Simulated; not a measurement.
# Ba2YAu6Zn, PBE: a self-consistent calculation at fixed positions

Program: an electronic-structure code (development build), plane waves with its own PAW datasets. The cell is disordered. It was generated, and needn't be a real material.

## Input

Lengths are in Å, energies in eV and positions fractional. Keys for the starting density, mixing and convergence are left out.

```yaml
crystal:
  lattice:
    - [5.979631, 0.025276, 0.834433]
    - [-0.555296, 6.670099, -0.131368]
    - [-0.301619, -0.503419, 5.637965]
  atoms:
    - { symbol: Ba, position: [0.18788, 0.348459, 0.161611] }
    - { symbol: Ba, position: [0.575268, 0.694334, 0.434726] }
    - { symbol: "Y", position: [0.67871, 0.179013, 0.33638] }
    - { symbol: Au, position: [0.605395, 0.051922, 0.812754] }
    - { symbol: Au, position: [0.200029, 0.674104, 0.824449] }
    - { symbol: Au, position: [0.079544, 0.753326, 0.422606] }
    - { symbol: Au, position: [0.327194, 0.330213, 0.649362] }
    - { symbol: Au, position: [0.869172, 0.858654, 0.025173] }
    - { symbol: Au, position: [0.608893, 0.536507, 0.912141] }
    - { symbol: Zn, position: [0.33342, 0.933936, 0.134421] }
kpoints:
  mp_grid: { grid: [3, 3, 3], shift: [0.0, 0.0, 0.0] }
magnetization:
  spin_polarized: false
scf:
  occupations: { method: fermi_dirac }
  lower_state_search: "off"
hamiltonian:
  pseudopotentials: { kind: paw }
  xc: pbe
basis:
  ecutwfc: 420
```

## Result

- Free energy: -97961.8607 eV per cell, -9796.1861 eV per atom (its zero depends on the PAW datasets)
- Energy extrapolated to zero smearing: -97961.7766 eV per cell
- Valence electrons: 157
- k-points at the start of the run: 14
- Spin: not polarised

Electrons near each atom are the smooth valence density's integral over a sphere (radii in Å: Ba 1.40, Y 1.40, Au 1.40, Zn 1.40). The spheres may overlap, only waves up to 11 Å⁻¹ are summed, and the values aren't ionic charges.

| Atom | Electrons |
|---|---|
| Ba 1 | 7.55 |
| Ba 2 | 7.61 |
| Y 3 | 8.98 |
| Au 4 | 17.98 |
| Au 5 | 18.15 |
| Au 6 | 17.97 |
| Au 7 | 18.10 |
| Au 8 | 18.06 |
| Au 9 | 18.00 |
| Zn 10 | 11.60 |

Long-wave Fourier components of the smooth valence density, as its integral over the cell times exp(-iG·r), in electrons:

| h k l | d, Å | Re | Im |
|---|---|---|---|
| 0 1 0 | 6.641 | 1.49 | 26.2 |
| 1 0 0 | 6.000 | -15.8 | -10.5 |
| 0 0 1 | 5.621 | 19.6 | 17.4 |
| 1 -1 0 | 4.622 | -0.40 | -10.3 |
| 0 1 -1 | 4.513 | 1.97 | 25.9 |
| 1 1 0 | 4.300 | 5.69 | 42.8 |
| 1 0 1 | 4.269 | -1.60 | -3.43 |
| 0 1 1 | 4.098 | 13.3 | -2.23 |
| 1 0 -1 | 3.954 | -9.48 | 34.1 |
| 1 -1 1 | 3.816 | -1.60 | 4.74 |
| 1 1 -1 | 3.429 | 18.5 | -6.79 |
| 1 1 1 | 3.402 | -17.0 | -9.54 |
| 1 -1 -1 | 3.367 | 14.8 | 0.70 |
| 0 2 0 | 3.320 | -9.76 | 3.08 |

This state isn't known to be the ground state.
